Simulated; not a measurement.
# Mn2S2, r2SCAN +U: a self-consistent calculation at fixed positions

Program: an electronic-structure code (development build), plane waves with its own PAW datasets. The cell is a known structure type with other elements put in, at an estimated volume. It was generated, and needn't be a real material.

## Input

Lengths are in Å, energies in eV and positions fractional. Keys for the starting density, mixing and convergence are left out.

```yaml
crystal:
  lattice:
    - [2.62642693, 2.62642693, 0.0]
    - [-2.62642693, 2.62642693, 0.0]
    - [0.0, 0.0, 5.25285386]
  atoms:
    - { symbol: Mn, position: [0.0, 0.0, 0.0], spin: 5.0 }
    - { symbol: Mn, position: [0.5, 0.5, 0.5], spin: -5.0 }
    - { symbol: S, position: [0.0, 0.0, 0.5] }
    - { symbol: S, position: [0.5, 0.5, 0.0] }
kpoints:
  mp_grid: { grid: [5, 5, 4], shift: [0.5, 0.5, 0.0] }
magnetization:
  spin_polarized: true
scf:
  occupations: { method: fermi_dirac, width: 0.011 }
hamiltonian:
  pseudopotentials: { kind: paw }
  xc: r2scan
  hubbard:
    projectors: all-electron-ortho-atomic
    sites: [{ species: Mn, l: d, u_eff: 4.32 }]
basis:
  ecutwfc: 500
```

## Result

- Free energy: -9622.5440 eV per cell, -2405.6360 eV per atom (its zero depends on the PAW datasets)
- Energy extrapolated to zero smearing: -9622.5440 eV per cell
- Valence electrons: 42
- k-points at the start of the run: 18
- Spin: collinear
- Total spin moment of the cell: about 0.0 μB

Electrons near each atom are the smooth valence density's integral over a sphere (radii in Å: Mn 1.40, S 1.32). The spheres may overlap, only waves up to 11 Å⁻¹ are summed, and the values aren't ionic charges. The spin moments are the program's own, from other spheres that don't overlap.

| Atom | Electrons | Spin moment, μB |
|---|---|---|
| Mn 1 | 13.81 | 4.58 |
| Mn 2 | 13.81 | -4.58 |
| S 3 | 5.50 | -0.03 |
| S 4 | 5.50 | 0.03 |

Long-wave Fourier components of the smooth valence density, as its integral over the cell times exp(-iG·r), in electrons:

| h k l | d, Å | Re | Im |
|---|---|---|---|
| 0 1 1 | 3.033 | 15.2 | 0.00 |
| 0 1 -1 | 3.033 | 15.2 | 0.00 |
| 1 0 1 | 3.033 | 15.2 | 0.00 |
| 1 0 -1 | 3.033 | 15.2 | 0.00 |
| 0 0 2 | 2.626 | 23.0 | 0.00 |
| 1 1 0 | 2.626 | 23.0 | 0.00 |
| 1 -1 0 | 2.626 | 23.0 | 0.00 |
| 0 2 0 | 1.857 | 15.1 | 0.00 |
| 1 1 2 | 1.857 | 15.1 | 0.00 |
| 1 1 -2 | 1.857 | 15.1 | 0.00 |
| 1 -1 2 | 1.857 | 15.1 | 0.00 |
| 1 -1 -2 | 1.857 | 15.1 | 0.00 |
| 2 0 0 | 1.857 | 15.1 | 0.00 |
| 0 1 3 | 1.584 | 11.5 | 0.00 |

This state isn't known to be the ground state.
